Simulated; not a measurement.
# Y2Hg6, r2SCAN: a self-consistent calculation at fixed positions

Program: an electronic-structure code (development build), plane waves with its own PAW datasets. The cell is a crystal's, with a point defect. It was generated, and needn't be a real material.

## Input

Lengths are in Å, energies in eV and positions fractional. Keys for the starting density, mixing and convergence are left out.

```yaml
crystal:
  lattice:
    - [3.442814, 5.79709, 0.008065]
    - [-3.391255, 5.767323, 0.039603]
    - [-0.02348, 0.02049, 4.931084]
  atoms:
    - { symbol: "Y", position: [0.346785, 0.325955, 0.271104] }
    - { symbol: Hg, position: [0.649678, 0.683275, 0.759375] }
    - { symbol: Hg, position: [0.813199, 0.827081, 0.264263] }
    - { symbol: Hg, position: [0.179924, 0.656724, 0.776857] }
    - { symbol: "Y", position: [0.333019, 0.822055, 0.260638] }
    - { symbol: Hg, position: [0.155685, 0.175033, 0.737868] }
    - { symbol: Hg, position: [0.805231, 0.357449, 0.252121] }
    - { symbol: Hg, position: [0.671115, 0.168276, 0.736503] }
kpoints:
  mp_grid: { grid: [3, 3, 4], shift: [0.5, 0.0, 0.0] }
magnetization:
  spin_polarized: false
scf:
  occupations: { method: cold, width: 0.0242 }
  lower_state_search: "off"
hamiltonian:
  pseudopotentials: { kind: paw }
  xc: r2scan
basis:
  ecutwfc: 500
```

## Result

- Free energy: -90688.3146 eV per cell, -11336.0393 eV per atom (its zero depends on the PAW datasets)
- Energy extrapolated to zero smearing: -90688.3145 eV per cell
- Valence electrons: 142
- k-points at the start of the run: 19
- Spin: not polarised

Electrons near each atom are the smooth valence density's integral over a sphere (radii in Å: Y 1.40, Hg 1.40). The spheres may overlap, only waves up to 11 Å⁻¹ are summed, and the values aren't ionic charges.

| Atom | Electrons |
|---|---|
| Y 1 | 8.83 |
| Hg 2 | 18.63 |
| Hg 3 | 18.61 |
| Hg 4 | 18.67 |
| Y 5 | 8.84 |
| Hg 6 | 18.64 |
| Hg 7 | 18.62 |
| Hg 8 | 18.62 |

Long-wave Fourier components of the smooth valence density, as the integral over the cell of the density times exp(-iG·r), in electrons:

| h k l | d, Å | Re | Im |
|---|---|---|---|
| 1 0 0 | 5.906 | 2.00 | 17.1 |
| 0 1 0 | 5.860 | -3.25 | 1.66 |
| 1 1 0 | 5.782 | 0.00 | -1.61 |
| 0 0 1 | 4.931 | -2.20 | 17.1 |
| 0 1 1 | 3.796 | -1.20 | 6.70 |
| 1 0 -1 | 3.792 | -16.3 | 3.03 |
| 1 0 1 | 3.778 | 17.6 | -7.03 |
| 1 1 1 | 3.767 | 1.47 | 1.90 |
| 0 1 -1 | 3.750 | -5.08 | 1.94 |
| 1 1 -1 | 3.736 | 1.80 | -1.82 |
| 1 -1 0 | 3.417 | 0.40 | 3.24 |
| 2 1 0 | 3.370 | 0.18 | -2.53 |
| 1 2 0 | 3.345 | -15.6 | -2.29 |
| 2 0 0 | 2.953 | -45.5 | -17.4 |

This state isn't known to be the ground state.
